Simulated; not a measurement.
# Ga4Pr, PBE: a self-consistent calculation at fixed positions

Program: an electronic-structure code (development build), plane waves with its own PAW datasets. The cell is a crystal's, with a point defect. It was generated, and needn't be a real material.

## Input

Lengths are in Å, energies in eV and positions fractional. Keys for the starting density, mixing and convergence are left out.

```yaml
crystal:
  lattice:
    - [0.010424, 4.011706, 3.998283]
    - [3.956825, 0.037235, 3.971472]
    - [3.968832, 3.996902, 0.025227]
  atoms:
    - { symbol: Ga, position: [0.649196, 0.616298, 0.635275] }
    - { symbol: Ga, position: [0.032182, 0.677937, 0.714251] }
    - { symbol: Ga, position: [0.630708, 0.615077, 0.058229] }
    - { symbol: Ga, position: [0.605893, 0.092658, 0.651719] }
    - { symbol: Pr, position: [0.024588, 0.977612, 0.018799] }
kpoints:
  mp_grid: { grid: [4, 4, 4], shift: [0.0, 0.5, 0.0] }
magnetization:
  spin_polarized: false
scf:
  occupations: { method: fermi_dirac }
  lower_state_search: "off"
hamiltonian:
  pseudopotentials: { kind: paw }
  xc: pbe
basis:
  ecutwfc: 420
```

## Result

- Free energy: -22065.0562 eV per cell, -4413.0112 eV per atom (its zero depends on the PAW datasets)
- Energy extrapolated to zero smearing: -22064.8042 eV per cell
- Valence electrons: 65
- k-points at the start of the run: 32
- Spin: not polarised

Electrons near each atom are the smooth valence density's integral over a sphere (radii in Å: Ga 1.40, Pr 1.40). The spheres may overlap, only waves up to 11 Å⁻¹ are summed, and the values aren't ionic charges.

| Atom | Electrons |
|---|---|
| Ga 1 | 12.06 |
| Ga 2 | 12.26 |
| Ga 3 | 12.32 |
| Ga 4 | 12.04 |
| Pr 5 | 10.43 |

Long-wave Fourier components of the smooth valence density, as its integral over the cell times exp(-iG·r), in electrons:

| h k l | d, Å | Re | Im |
|---|---|---|---|
| 1 1 1 | 4.614 | -2.28 | -18.8 |
| 1 0 0 | 4.598 | -3.21 | 19.9 |
| 0 0 1 | 4.575 | 2.85 | 22.8 |
| 0 1 0 | 4.557 | -3.40 | 19.5 |
| 1 0 1 | 3.985 | 0.60 | -2.57 |
| 1 1 0 | 3.972 | 1.09 | -0.95 |
| 0 1 1 | 3.958 | -5.74 | 2.88 |
| 2 1 1 | 2.832 | 4.61 | 4.79 |
| 1 1 2 | 2.816 | 5.16 | -12.8 |
| 1 0 -1 | 2.804 | 10.7 | -2.59 |
| 1 2 1 | 2.803 | 2.80 | -3.07 |
| 1 -1 0 | 2.800 | 8.03 | -10.3 |
| 0 1 -1 | 2.795 | 5.76 | 4.21 |
| 2 1 2 | 2.413 | 12.2 | -10.5 |

This state isn't known to be the ground state.
